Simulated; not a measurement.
# F9ZnPt, PBE: a self-consistent calculation at fixed positions

Program: an electronic-structure code (development build), plane waves with its own PAW datasets. The system is an isolated atom, molecule or cluster in a periodic box.

## Input

Lengths are in Å, energies in eV and positions fractional. Keys for the starting density, mixing and convergence are left out.

```yaml
crystal:
  lattice:
    - [12.198613, 0.0, 0.0]
    - [0.0, 12.096277, 0.0]
    - [0.0, 0.0, 10.410411]
  atoms:
    - { symbol: F, position: [0.290706648, 0.546352393, 0.59220339] }
    - { symbol: F, position: [0.360518715, 0.561492426, 0.346754718] }
    - { symbol: F, position: [0.502534648, 0.508965432, 0.525919395] }
    - { symbol: F, position: [0.524541447, 0.706833936, 0.420607319] }
    - { symbol: F, position: [0.450201828, 0.691567373, 0.65935849] }
    - { symbol: Zn, position: [0.399533296, 0.624560663, 0.502217611] }
    - { symbol: F, position: [0.709293352, 0.468748696, 0.551103535] }
    - { symbol: F, position: [0.558669801, 0.293166064, 0.578528267] }
    - { symbol: F, position: [0.631012973, 0.503933714, 0.34064151] }
    - { symbol: F, position: [0.48042393, 0.343882648, 0.366858522] }
    - { symbol: Pt, position: [0.590672169, 0.398745673, 0.463332427] }
kpoints:
  mp_grid: { grid: [1, 1, 1], shift: [0.0, 0.0, 0.0] }
magnetization:
  spin_polarized: false
scf:
  occupations: { method: cold, width: 0.1493 }
  lower_state_search: "off"
hamiltonian:
  pseudopotentials: { kind: paw }
  xc: pbe
total_charge: 1
basis:
  ecutwfc: 420
```

## Result

- Free energy: -23092.5988 eV per cell, -2099.3272 eV per atom (its zero depends on the PAW datasets)
- Energy extrapolated to zero smearing: -23092.5768 eV per cell
- Valence electrons: 92
- k-points at the start of the run: 1
- Spin: not polarised

Electrons near each atom are the smooth valence density's integral over a sphere (radii in Å: F 0.96, Zn 1.40, Pt 1.40). The spheres may overlap, only waves up to 11 Å⁻¹ are summed, and the values aren't ionic charges.

| Atom | Electrons |
|---|---|
| F 1 | 6.47 |
| F 2 | 6.50 |
| F 3 | 6.73 |
| F 4 | 6.42 |
| F 5 | 6.44 |
| Zn 6 | 11.95 |
| F 7 | 6.58 |
| F 8 | 6.66 |
| F 9 | 6.61 |
| F 10 | 6.66 |
| Pt 11 | 17.98 |

Long-wave Fourier components of the smooth valence density, as its integral over the cell times exp(-iG·r), in electrons:

| h k l | d, Å | Re | Im |
|---|---|---|---|
| 1 0 0 | 12.199 | -69.3 | 2.75 |
| 0 1 0 | 12.096 | -65.0 | 2.63 |
| 0 0 1 | 10.410 | -74.0 | -7.29 |
| 1 1 0 | 8.589 | 62.6 | -3.82 |
| 1 -1 0 | 8.589 | 28.4 | -1.16 |
| 1 0 1 | 7.919 | 59.6 | 3.68 |
| 1 0 -1 | 7.919 | 51.8 | -11.4 |
| 0 1 1 | 7.891 | 48.7 | 7.28 |
| 0 1 -1 | 7.891 | 56.7 | -8.07 |
| 1 1 1 | 6.625 | -51.0 | -2.33 |
| 1 1 -1 | 6.625 | -52.1 | 7.96 |
| 1 -1 1 | 6.625 | -29.5 | -7.10 |
| 1 -1 -1 | 6.625 | -15.4 | 13.5 |
| 2 0 0 | 6.099 | 25.8 | -4.98 |

This state isn't known to be the ground state.
